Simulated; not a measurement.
# Pt2Ga2, PBE: a self-consistent calculation at fixed positions

Program: an electronic-structure code (development build), plane waves with its own PAW datasets. The cell is a known structure type with other elements put in, at an estimated volume. It was generated, and needn't be a real material.

## Input

Lengths are in Å, energies in eV and positions fractional. Keys for the starting density, mixing and convergence are left out.

```yaml
crystal:
  lattice:
    - [1.908041, 3.30482, 0.0]
    - [-1.908041, 3.30482, 0.0]
    - [0.0, 0.0, 5.056078]
  atoms:
    - { symbol: Pt, position: [0.0, 0.0, 0.0] }
    - { symbol: Pt, position: [0.0, 0.0, 0.5] }
    - { symbol: Ga, position: [0.33333, 0.33334, 0.25] }
    - { symbol: Ga, position: [0.66666, 0.66667, 0.75] }
kpoints:
  mp_grid: { grid: [5, 5, 4], shift: [0.0, 0.0, 0.5] }
magnetization:
  spin_polarized: false
scf:
  occupations: { method: fermi_dirac }
  lower_state_search: "off"
hamiltonian:
  pseudopotentials: { kind: paw }
  xc: pbe
basis:
  ecutwfc: 420
```

## Result

- Free energy: -32614.0215 eV per cell, -8153.5054 eV per atom (its zero depends on the PAW datasets)
- Energy extrapolated to zero smearing: -32614.0081 eV per cell
- Valence electrons: 62
- k-points at the start of the run: 10
- Spin: not polarised

Electrons near each atom are the smooth valence density's integral over a sphere (radii in Å: Pt 1.40, Ga 1.40). The spheres may overlap, only waves up to 11 Å⁻¹ are summed, and the values aren't ionic charges.

| Atom | Electrons |
|---|---|
| Pt 1 | 17.43 |
| Pt 2 | 17.43 |
| Ga 3 | 12.35 |
| Ga 4 | 12.35 |

Long-wave Fourier components of the smooth valence density, as the integral over the cell of the density times exp(-iG·r), in electrons:

| h k l | d, Å | Re | Im |
|---|---|---|---|
| 1 1 0 | 3.305 | 14.1 | 0.00 |
| 0 1 0 | 3.305 | 14.1 | 0.00 |
| 1 0 0 | 3.305 | 14.1 | 0.00 |
| 1 1 1 | 2.766 | 14.9 | 0.00 |
| 1 1 -1 | 2.766 | -14.9 | 0.00 |
| 0 1 1 | 2.766 | -14.9 | 0.00 |
| 0 1 -1 | 2.766 | 14.9 | 0.00 |
| 1 0 1 | 2.766 | -14.9 | 0.00 |
| 1 0 -1 | 2.766 | 14.9 | 0.00 |
| 0 0 2 | 2.528 | 1.59 | 0.00 |
| 0 1 2 | 2.008 | 19.8 | 0.00 |
| 0 1 -2 | 2.008 | 19.8 | 0.00 |
| 1 1 2 | 2.008 | 19.8 | 0.00 |
| 1 1 -2 | 2.008 | 19.8 | 0.00 |

This state isn't known to be the ground state.
